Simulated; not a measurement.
# Zr4S4Sn4, a composed functional: a self-consistent calculation at fixed positions

Program: an electronic-structure code (development build), plane waves with its own PAW datasets. The cell is a known structure type with other elements put in, at an estimated volume. It was generated, and needn't be a real material.

## Input

Lengths are in Å, energies in eV and positions fractional. Keys for the starting density, mixing and convergence are left out.

```yaml
crystal:
  lattice:
    - [7.611746, 0.0, 0.0]
    - [0.0, 9.028361, 0.0]
    - [0.0, 0.0, 3.661605]
  atoms:
    - { symbol: Zr, position: [0.5132, 0.8232, 0.25] }
    - { symbol: Zr, position: [0.4868, 0.1768, 0.75] }
    - { symbol: Zr, position: [0.0132, 0.6768, 0.25] }
    - { symbol: Zr, position: [0.9868, 0.3232, 0.75] }
    - { symbol: S, position: [0.837, 0.0482, 0.25] }
    - { symbol: S, position: [0.163, 0.9518, 0.75] }
    - { symbol: S, position: [0.337, 0.4518, 0.25] }
    - { symbol: S, position: [0.663, 0.5482, 0.75] }
    - { symbol: Sn, position: [0.1231, 0.1321, 0.25] }
    - { symbol: Sn, position: [0.8769, 0.8679, 0.75] }
    - { symbol: Sn, position: [0.6231, 0.3679, 0.25] }
    - { symbol: Sn, position: [0.3769, 0.6321, 0.75] }
kpoints:
  mp_grid: { grid: [3, 2, 5], shift: [0.5, 0.5, 0.0] }
magnetization:
  spin_polarized: false
scf:
  occupations: { method: gaussian, width: 0.0274 }
  lower_state_search: "off"
hamiltonian:
  pseudopotentials: { kind: paw }
  xc: { exchange: r2scan, correlation: pbe }
basis:
  ecutwfc: 500
```

## Result

- Free energy: -44547.3469 eV per cell, -3712.2789 eV per atom (its zero depends on the PAW datasets)
- Energy extrapolated to zero smearing: -44547.3448 eV per cell
- Valence electrons: 128
- k-points at the start of the run: 6
- Spin: not polarised

Electrons near each atom are the smooth valence density's integral over a sphere (radii in Å: Zr 1.40, S 1.32, Sn 1.40). The spheres may overlap, only waves up to 11 Å⁻¹ are summed, and the values aren't ionic charges.

| Atom | Electrons |
|---|---|
| Zr 1 | 9.94 |
| Zr 2 | 9.94 |
| Zr 3 | 9.94 |
| Zr 4 | 9.94 |
| S 5 | 5.64 |
| S 6 | 5.64 |
| S 7 | 5.64 |
| S 8 | 5.64 |
| Sn 9 | 12.70 |
| Sn 10 | 12.70 |
| Sn 11 | 12.70 |
| Sn 12 | 12.70 |

Long-wave Fourier components of the smooth valence density, as its integral over the cell times exp(-iG·r), in electrons:

| h k l | d, Å | Re | Im |
|---|---|---|---|
| 1 1 0 | 5.819 | 15.2 | 0.00 |
| 1 -1 0 | 5.819 | 15.2 | 0.00 |
| 0 2 0 | 4.514 | -11.0 | 0.00 |
| 1 2 0 | 3.883 | -22.5 | 0.00 |
| 1 -2 0 | 3.883 | 22.5 | 0.00 |
| 2 0 0 | 3.806 | 23.9 | 0.00 |
| 2 1 0 | 3.507 | -19.9 | 0.00 |
| 2 -1 0 | 3.507 | 19.9 | 0.00 |
| 0 1 1 | 3.393 | -6.72 | 0.00 |
| 0 1 -1 | 3.393 | 6.72 | 0.00 |
| 1 1 1 | 3.099 | -5.67 | 0.00 |
| 1 1 -1 | 3.099 | 5.67 | 0.00 |
| 1 -1 1 | 3.099 | -5.67 | 0.00 |
| 1 -1 -1 | 3.099 | 5.67 | 0.00 |

This state isn't known to be the ground state.
